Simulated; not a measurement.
# K5Zr, a composed functional +U: a self-consistent calculation at fixed positions

Program: an electronic-structure code (development build), plane waves with its own PAW datasets. The cell is a crystal's, with a point defect. It was generated, and needn't be a real material.

## Input

Lengths are in Å, energies in eV and positions fractional. Keys for the starting density, mixing and convergence are left out.

```yaml
crystal:
  lattice:
    - [3.537013, 6.307099, 0.262045]
    - [3.328524, -6.186606, -0.309175]
    - [0.049701, -0.348134, -7.180648]
  atoms:
    - { symbol: K, position: [0.669321, 0.330819, 0.747468] }
    - { symbol: K, position: [0.329911, 0.63974, 0.259873] }
    - { symbol: K, position: [0.37513, 0.684928, 0.776077] }
    - { symbol: Zr, position: [0.644872, 0.308852, 0.255842] }
    - { symbol: K, position: [0.015051, 0.037115, 0.006662] }
    - { symbol: K, position: [0.985122, 0.988973, 0.485603] }
kpoints:
  mp_grid: { grid: [3, 3, 3], shift: [0.5, 0.5, 0.0] }
magnetization:
  spin_polarized: false
scf:
  occupations: { method: fermi_dirac }
  lower_state_search: "off"
hamiltonian:
  pseudopotentials: { kind: paw }
  xc: { exchange: { rpbe: 0.18, slater: 0.82 }, correlation: vwn5 }
  hubbard:
    projectors: all-electron-ortho-atomic
    sites: [{ species: Zr, l: d, u_eff: 4.78 }]
basis:
  ecutwfc: 420
```

## Result

- Free energy: -11641.1679 eV per cell, -1940.1946 eV per atom (its zero depends on the PAW datasets)
- Energy extrapolated to zero smearing: -11641.1123 eV per cell
- Valence electrons: 57
- k-points at the start of the run: 14
- Spin: not polarised

Electrons near each atom are the smooth valence density's integral over a sphere (radii in Å: K 1.40, Zr 1.40). The spheres may overlap, only waves up to 11 Å⁻¹ are summed, and the values aren't ionic charges.

| Atom | Electrons |
|---|---|
| K 1 | 7.84 |
| K 2 | 7.84 |
| K 3 | 7.82 |
| Zr 4 | 9.62 |
| K 5 | 7.83 |
| K 6 | 7.83 |

Eigenvalues of the Hubbard occupation matrices (for one spin):

- Zr 4 4d: 0.01 0.02 0.03 0.04 0.97

Long-wave Fourier components of the smooth valence density, as its integral over the cell times exp(-iG·r), in electrons:

| h k l | d, Å | Re | Im |
|---|---|---|---|
| 0 0 1 | 7.157 | 0.31 | -3.64 |
| 1 -1 0 | 6.223 | 0.42 | 0.39 |
| 1 0 0 | 6.101 | -3.64 | 2.44 |
| 0 1 0 | 5.921 | -0.16 | -4.17 |
| 1 -1 -1 | 4.932 | 1.41 | 1.80 |
| 1 0 -1 | 4.718 | 0.03 | -1.63 |
| 0 1 1 | 4.700 | -3.04 | -0.41 |
| 1 0 1 | 4.571 | -0.70 | -2.38 |
| 1 -1 1 | 4.491 | -1.37 | 1.62 |
| 0 1 -1 | 4.436 | 2.60 | -1.42 |
| 2 -1 0 | 3.607 | 35.3 | -1.53 |
| 0 0 2 | 3.578 | -12.0 | 3.41 |
| 1 -2 0 | 3.496 | 34.0 | -1.51 |
| 1 1 0 | 3.431 | 33.3 | -0.01 |

This state isn't known to be the ground state.
